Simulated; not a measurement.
# Cu2Al2O4, LDA: a self-consistent calculation at fixed positions

Program: an electronic-structure code (development build), plane waves with its own PAW datasets. The cell is strained, with displaced atoms. It was generated, and needn't be a real material.

## Input

Lengths are in Å, energies in eV and positions fractional. Keys for the starting density, mixing and convergence are left out.

```yaml
crystal:
  lattice:
    - [1.433409, 2.474575, 0.031485]
    - [-1.441416, 2.479198, 0.031499]
    - [-5.8e-05, 0.143687, 11.335998]
  atoms:
    - { symbol: Cu, position: [0.24728, 0.496162, 0.237944], spin: 1, spin_axis: [-0.63231, 0.64254, 0.43281] }
    - { symbol: Cu, position: [0.624024, 0.694781, 0.742635], spin: 1, spin_axis: [-0.03116, -0.99872, -0.03977] }
    - { symbol: Al, position: [0.074381, 0.977223, 0.019648] }
    - { symbol: Al, position: [0.998645, 0.961928, 0.523213] }
    - { symbol: O, position: [0.293734, 0.397649, 0.073915] }
    - { symbol: O, position: [0.599693, 0.79195, 0.57232] }
    - { symbol: O, position: [0.313695, 0.377915, 0.423559] }
    - { symbol: O, position: [0.68254, 0.646764, 0.932823] }
kpoints:
  mp_grid: { grid: [7, 7, 2], shift: [0.0, 0.5, 0.0] }
magnetization:
  noncollinear: true
  spin_orbit: false
scf:
  occupations: { method: fermi_dirac, width: 0.1082 }
hamiltonian:
  pseudopotentials: { kind: paw }
  xc: lda
basis:
  ecutwfc: 420
```

## Result

- Free energy: -16359.9746 eV per cell, -2044.9968 eV per atom (its zero depends on the PAW datasets)
- Energy extrapolated to zero smearing: -16359.9737 eV per cell
- Valence electrons: 68
- k-points at the start of the run: 50
- Spin: spinor wavefunctions, with every site's spin moment under 0.01 μB

Electrons near each atom are the smooth valence density's integral over a sphere (radii in Å: Cu 1.40, Al 1.40, O 0.95). The spheres may overlap, only waves up to 11 Å⁻¹ are summed, and the values aren't ionic charges.

| Atom | Electrons |
|---|---|
| Cu 1 | 18.56 |
| Cu 2 | 18.43 |
| Al 3 | 5.30 |
| Al 4 | 5.41 |
| O 5 | 6.01 |
| O 6 | 6.03 |
| O 7 | 5.72 |
| O 8 | 5.78 |

Long-wave Fourier components of the smooth valence density, as the integral over the cell of the density times exp(-iG·r), in electrons:

| h k l | d, Å | Re | Im |
|---|---|---|---|
| 0 0 1 | 11.333 | 0.68 | -0.30 |
| 0 0 2 | 5.667 | -17.3 | -5.11 |
| 0 0 3 | 3.778 | -0.64 | -0.45 |
| 0 0 4 | 2.833 | 23.9 | 6.62 |
| 0 1 0 | 2.490 | -24.6 | 14.1 |
| 1 0 0 | 2.483 | -16.2 | -5.52 |
| 1 1 0 | 2.476 | -13.5 | 2.60 |
| 0 1 1 | 2.438 | -21.9 | 9.80 |
| 1 1 1 | 2.432 | 31.7 | -5.09 |
| 1 0 1 | 2.432 | -25.6 | -10.9 |
| 0 1 -1 | 2.425 | 13.5 | -11.6 |
| 1 0 -1 | 2.419 | 29.9 | 9.70 |
| 1 1 -1 | 2.406 | -28.9 | 6.35 |
| 1 1 2 | 2.291 | 2.83 | 0.94 |

This state isn't known to be the ground state.
